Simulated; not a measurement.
# Se2W2, PBE +U: a self-consistent calculation at fixed positions

Program: an electronic-structure code (development build), plane waves with its own PAW datasets. The cell is a known structure type with other elements put in, then strained and with its atoms displaced. It was generated, and needn't be a real material.

## Input

Lengths are in Å, energies in eV and positions fractional. Keys for the starting density, mixing and convergence are left out.

```yaml
crystal:
  lattice:
    - [1.81128, 3.05955, 0.000606]
    - [-1.837322, 3.074585, 0.031763]
    - [-0.052247, 0.031339, 6.086868]
  atoms:
    - { symbol: Se, position: [0.110673, 0.977464, 0.029244] }
    - { symbol: Se, position: [0.96984, 0.043883, 0.51945] }
    - { symbol: W, position: [0.467397, 0.302919, 0.252511], spin: 1.0 }
    - { symbol: W, position: [0.634139, 0.727747, 0.729309], spin: 1.0 }
kpoints:
  mp_grid: { grid: [6, 6, 3], shift: [0.5, 0.5, 0.5] }
magnetization:
  spin_polarized: true
scf:
  occupations: { method: fermi_dirac, width: 0.1002 }
hamiltonian:
  pseudopotentials: { kind: paw }
  xc: pbe
  hubbard:
    sites: [{ species: W, l: d, u_eff: 1.17 }]
    projectors: all-electron-ortho-atomic
basis:
  ecutwfc: 420
```

## Result

- Free energy: -31699.6846 eV per cell, -7924.9212 eV per atom (its zero depends on the PAW datasets)
- Energy extrapolated to zero smearing: -31699.6093 eV per cell
- Valence electrons: 60
- k-points at the start of the run: 54
- Spin: collinear
- Total spin moment of the cell: about 1.2 μB

Electrons near each atom are the smooth valence density's integral over a sphere (radii in Å: Se 1.40, W 1.40). The spheres may overlap, only waves up to 11 Å⁻¹ are summed, and the values aren't ionic charges. The spin moments are the program's own, from other spheres that don't overlap.

| Atom | Electrons | Spin moment, μB |
|---|---|---|
| Se 1 | 15.62 | 0.00 |
| Se 2 | 15.93 | 0.00 |
| W 3 | 12.73 | 0.36 |
| W 4 | 12.64 | 0.36 |

Long-wave Fourier components of the smooth valence density, as its integral over the cell times exp(-iG·r), in electrons:

| h k l | d, Å | Re | Im |
|---|---|---|---|
| 0 0 1 | 6.086 | -1.85 | -0.97 |
| 0 1 0 | 3.147 | 18.3 | -1.13 |
| 1 0 0 | 3.124 | 6.73 | -0.80 |
| 1 1 0 | 3.067 | 16.5 | -4.98 |
| 0 0 2 | 3.043 | 6.08 | -8.43 |
| 0 1 1 | 2.818 | -12.2 | 4.09 |
| 1 0 -1 | 2.790 | 6.15 | -11.1 |
| 0 1 -1 | 2.773 | 12.6 | 2.82 |
| 1 0 1 | 2.769 | -9.22 | -7.21 |
| 1 1 1 | 2.750 | 9.67 | -9.31 |
| 1 1 -1 | 2.728 | -11.6 | 1.56 |
| 0 1 2 | 2.210 | 19.4 | -6.09 |
| 1 0 -2 | 2.190 | 22.4 | -2.21 |
| 1 1 2 | 2.171 | 14.3 | -9.78 |

This state isn't known to be the ground state.
